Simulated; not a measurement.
# GaMn3C, PBE: a self-consistent calculation at fixed positions

Program: an electronic-structure code (development build), plane waves with its own PAW datasets. The cell is strained, with displaced atoms. It was generated, and needn't be a real material.

## Input

Lengths are in Å, energies in eV and positions fractional. Keys for the starting density, mixing and convergence are left out.

```yaml
crystal:
  lattice:
    - [3.773522, 0.013422, 0.04367]
    - [0.013422, 3.824056, -0.014524]
    - [0.04367, -0.014524, 3.795934]
  atoms:
    - { symbol: Ga, position: [0.002071, 0.031704, 0.981075] }
    - { symbol: Mn, position: [0.986426, 0.477765, 0.487921] }
    - { symbol: Mn, position: [0.486485, 0.962197, 0.467919] }
    - { symbol: Mn, position: [0.483391, 0.483989, 0.002757] }
    - { symbol: C, position: [0.499131, 0.515995, 0.442011] }
kpoints:
  mp_grid: { grid: [5, 5, 5], shift: [0.0, 0.5, 0.5] }
magnetization:
  spin_polarized: false
scf:
  occupations: { method: cold, width: 0.1682 }
  lower_state_search: "off"
hamiltonian:
  pseudopotentials: { kind: paw }
  xc: pbe
basis:
  ecutwfc: 420
```

## Result

- Free energy: -15729.6174 eV per cell, -3145.9235 eV per atom (its zero depends on the PAW datasets)
- Energy extrapolated to zero smearing: -15729.6103 eV per cell
- Valence electrons: 62
- k-points at the start of the run: 63
- Spin: not polarised

Electrons near each atom are the smooth valence density's integral over a sphere (radii in Å: Ga 1.40, Mn 1.40, C 1.06). The spheres may overlap, only waves up to 11 Å⁻¹ are summed, and the values aren't ionic charges.

| Atom | Electrons |
|---|---|
| Ga 1 | 12.32 |
| Mn 2 | 15.33 |
| Mn 3 | 15.43 |
| Mn 4 | 15.51 |
| C 5 | 4.70 |

Long-wave Fourier components of the smooth valence density, as its integral over the cell times exp(-iG·r), in electrons:

| h k l | d, Å | Re | Im |
|---|---|---|---|
| 0 1 0 | 3.824 | -4.86 | -1.77 |
| 0 0 1 | 3.795 | -4.11 | -3.31 |
| 1 0 0 | 3.773 | -4.42 | -1.37 |
| 1 0 1 | 2.707 | 0.50 | 2.06 |
| 0 1 -1 | 2.704 | 0.32 | -4.60 |
| 1 1 0 | 2.695 | 1.28 | -5.34 |
| 0 1 1 | 2.683 | 1.56 | -3.00 |
| 1 -1 0 | 2.676 | 0.90 | 3.88 |
| 1 0 -1 | 2.645 | 0.71 | -4.28 |
| 1 -1 1 | 2.210 | 30.4 | 1.95 |
| 1 1 1 | 2.209 | 28.9 | 6.97 |
| 1 1 -1 | 2.186 | 29.7 | 2.32 |
| 1 -1 -1 | 2.165 | 29.5 | -2.78 |
| 0 2 0 | 1.912 | 27.3 | 3.80 |

This state isn't known to be the ground state.
